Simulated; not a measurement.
# K2Nb2Se8Ag4, PBE: a self-consistent calculation at fixed positions

Program: an electronic-structure code (development build), plane waves with its own PAW datasets. The cell is strained, with displaced atoms. It was generated, and needn't be a real material.

## Input

Lengths are in Å, energies in eV and positions fractional. Keys for the starting density, mixing and convergence are left out.

```yaml
crystal:
  lattice:
    - [-7.534298, -0.000346, 0.001031]
    - [-0.000758, 0.000466, 5.542921]
    - [4.6e-05, 9.256764, 2.77224]
  atoms:
    - { symbol: K, position: [0.786633, 0.435086, 0.376233] }
    - { symbol: K, position: [0.218213, 0.823283, 0.634917] }
    - { symbol: Nb, position: [0.734102, 0.9872, 0.771557] }
    - { symbol: Nb, position: [0.258514, 0.773007, 0.21503] }
    - { symbol: Se, position: [0.773284, 0.624278, 0.007251] }
    - { symbol: Se, position: [0.252839, 0.63191, 0.015918] }
    - { symbol: Ag, position: [0.754381, 0.468065, 0.791078] }
    - { symbol: Ag, position: [0.262352, 0.254893, 0.222818] }
    - { symbol: Se, position: [0.029818, 0.230122, 0.777828] }
    - { symbol: Se, position: [0.980549, 0.028802, 0.211319] }
    - { symbol: Se, position: [0.495728, 0.264854, 0.792828] }
    - { symbol: Se, position: [0.504132, 0.026709, 0.222683] }
    - { symbol: Ag, position: [0.001802, 0.935377, 0.998111] }
    - { symbol: Ag, position: [0.513268, 0.87675, 0.002947] }
    - { symbol: Se, position: [0.760744, 0.871723, 0.571387] }
    - { symbol: Se, position: [0.266291, 0.424304, 0.450309] }
kpoints:
  mp_grid: { grid: [3, 4, 2], shift: [0.5, 0.5, 0.0] }
magnetization:
  spin_polarized: false
scf:
  occupations: { method: fermi_dirac }
  lower_state_search: "off"
hamiltonian:
  pseudopotentials: { kind: paw }
  xc: pbe
basis:
  ecutwfc: 420
```

## Result

- Free energy: -86299.7631 eV per cell, -5393.7352 eV per atom (its zero depends on the PAW datasets)
- Energy extrapolated to zero smearing: -86299.7623 eV per cell
- Valence electrons: 248
- k-points at the start of the run: 12
- Spin: not polarised

Electrons near each atom are the smooth valence density's integral over a sphere (radii in Å: K 1.40, Nb 1.40, Se 1.40, Ag 1.40). The spheres may overlap, only waves up to 11 Å⁻¹ are summed, and the values aren't ionic charges.

| Atom | Electrons |
|---|---|
| K 1 | 7.81 |
| K 2 | 7.83 |
| Nb 3 | 11.74 |
| Nb 4 | 11.79 |
| Se 5 | 15.31 |
| Se 6 | 15.53 |
| Ag 7 | 18.54 |
| Ag 8 | 18.59 |
| Se 9 | 15.25 |
| Se 10 | 15.33 |
| Se 11 | 15.37 |
| Se 12 | 15.48 |
| Ag 13 | 18.68 |
| Ag 14 | 18.54 |
| Se 15 | 15.32 |
| Se 16 | 15.04 |

Long-wave Fourier components of the smooth valence density, as its integral over the cell times exp(-iG·r), in electrons:

| h k l | d, Å | Re | Im |
|---|---|---|---|
| 0 0 1 | 9.257 | 51.8 | -0.29 |
| 1 0 0 | 7.534 | 1.85 | 0.09 |
| 1 0 -1 | 5.844 | 49.0 | -0.83 |
| 1 0 1 | 5.843 | -50.1 | 4.85 |
| 0 1 1 | 5.310 | 23.3 | 7.87 |
| 0 1 0 | 5.310 | 24.5 | 3.90 |
| 0 0 2 | 4.628 | -18.4 | -5.00 |
| 1 1 1 | 4.341 | 14.2 | -10.6 |
| 1 1 0 | 4.341 | -9.50 | 6.36 |
| 1 -1 -1 | 4.340 | -11.7 | -9.86 |
| 1 -1 0 | 4.340 | 18.2 | 8.40 |
| 0 1 2 | 4.124 | 13.6 | 34.8 |
| 0 1 -1 | 4.123 | 8.54 | 38.1 |
| 1 0 -2 | 3.944 | 15.4 | 4.73 |

This state isn't known to be the ground state.
